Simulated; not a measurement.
# O4V2Rb2, PBEsol +U with spin-orbit coupling: a self-consistent calculation at fixed positions

Program: an electronic-structure code (development build), plane waves with its own PAW datasets. The cell is a known structure type with other elements put in, at an estimated volume. It was generated, and needn't be a real material.

## Input

Lengths are in Å, energies in eV and positions fractional. Keys for the starting density, mixing and convergence are left out.

```yaml
crystal:
  lattice:
    - [0.0, 3.983913, 3.983913]
    - [3.983913, 0.0, 3.983913]
    - [3.983913, 3.983913, 0.0]
  atoms:
    - { symbol: O, position: [0.125, 0.125, 0.125] }
    - { symbol: O, position: [0.625, 0.125, 0.125] }
    - { symbol: O, position: [0.125, 0.125, 0.625] }
    - { symbol: O, position: [0.125, 0.625, 0.125] }
    - { symbol: V, position: [0.0, 0.0, 0.0], spin: 2, spin_axis: [0.0, 0.70711, 0.70711] }
    - { symbol: V, position: [0.25, 0.25, 0.25], spin: 2, spin_axis: [0.0, 0.70711, 0.70711] }
    - { symbol: Rb, position: [0.5, 0.5, 0.5] }
    - { symbol: Rb, position: [0.75, 0.75, 0.75] }
kpoints:
  mp_grid: { grid: [4, 4, 4], shift: [0.0, 0.0, 0.0] }
magnetization:
  noncollinear: true
  spin_orbit: true
scf:
  occupations: { method: fermi_dirac }
hamiltonian:
  pseudopotentials: { kind: paw_fr }
  xc: pbesol
  hubbard:
    projectors: all-electron-ortho-atomic
    sites: [{ species: V, l: d, u: 5.38, j: 0.91 }]
basis:
  ecutwfc: 420
```

## Result

- Free energy: -14445.4204 eV per cell, -1805.6775 eV per atom (its zero depends on the PAW datasets)
- Energy extrapolated to zero smearing: -14445.4140 eV per cell
- Valence electrons: 68
- k-points at the start of the run: 64 (the crystal's symmetry wasn't imposed)
- Spin: spinor wavefunctions
- Total spin moment of the cell: about (0.0, 0.0, 0.0) μB

Electrons near each atom are the smooth valence density's integral over a sphere (radii in Å: O 0.95, V 1.40, Rb 1.40). The spheres may overlap, only waves up to 11 Å⁻¹ are summed, and the values aren't ionic charges. The spin moments are the program's own, under a smooth weight round each atom that overlaps its neighbours', so an atom can show some of a neighbour's spin and they needn't add up to the total.

| Atom | Electrons | Spin moment (x, y, z), μB |
|---|---|---|
| O 1 | 5.90 | 0.00, 0.00, 0.00 |
| O 2 | 5.90 | 0.00, 0.00, 0.00 |
| O 3 | 5.90 | 0.00, 0.00, 0.00 |
| O 4 | 5.90 | 0.00, 0.00, 0.00 |
| V 5 | 14.89 | 0.00, -1.00, -1.00 |
| V 6 | 14.89 | 0.00, 1.00, 1.00 |
| Rb 7 | 7.47 | 0.00, 0.00, 0.00 |
| Rb 8 | 7.47 | 0.00, 0.00, 0.00 |

Eigenvalues of the Hubbard occupation matrices (spin and orbital together):

- V 5 3d: 0.14 0.14 0.22 0.22 0.22 0.23 0.23 0.23 0.96 0.96
- V 6 3d: 0.14 0.14 0.22 0.22 0.22 0.23 0.23 0.23 0.96 0.96

Long-wave Fourier components of the smooth valence density, as its integral over the cell times exp(-iG·r), in electrons:

| h k l | d, Å | Re | Im |
|---|---|---|---|
| 0 1 0 | 4.600 | 12.0 | -12.0 |
| 1 0 0 | 4.600 | 12.0 | -12.0 |
| 0 0 1 | 4.600 | 12.0 | -12.0 |
| 1 1 1 | 4.600 | 12.0 | 12.0 |
| 1 -1 0 | 2.817 | 23.5 | 0.00 |
| 0 1 -1 | 2.817 | 23.5 | 0.00 |
| 1 0 -1 | 2.817 | 23.5 | 0.00 |
| 1 1 2 | 2.817 | 23.5 | 0.00 |
| 1 2 1 | 2.817 | 23.5 | 0.00 |
| 2 1 1 | 2.817 | 23.5 | 0.00 |
| 0 2 1 | 2.402 | -1.33 | -1.33 |
| 1 1 -1 | 2.402 | -1.33 | 1.33 |
| 1 2 0 | 2.402 | -1.33 | -1.33 |
| 1 -1 1 | 2.402 | -1.33 | 1.33 |

This state isn't known to be the ground state.
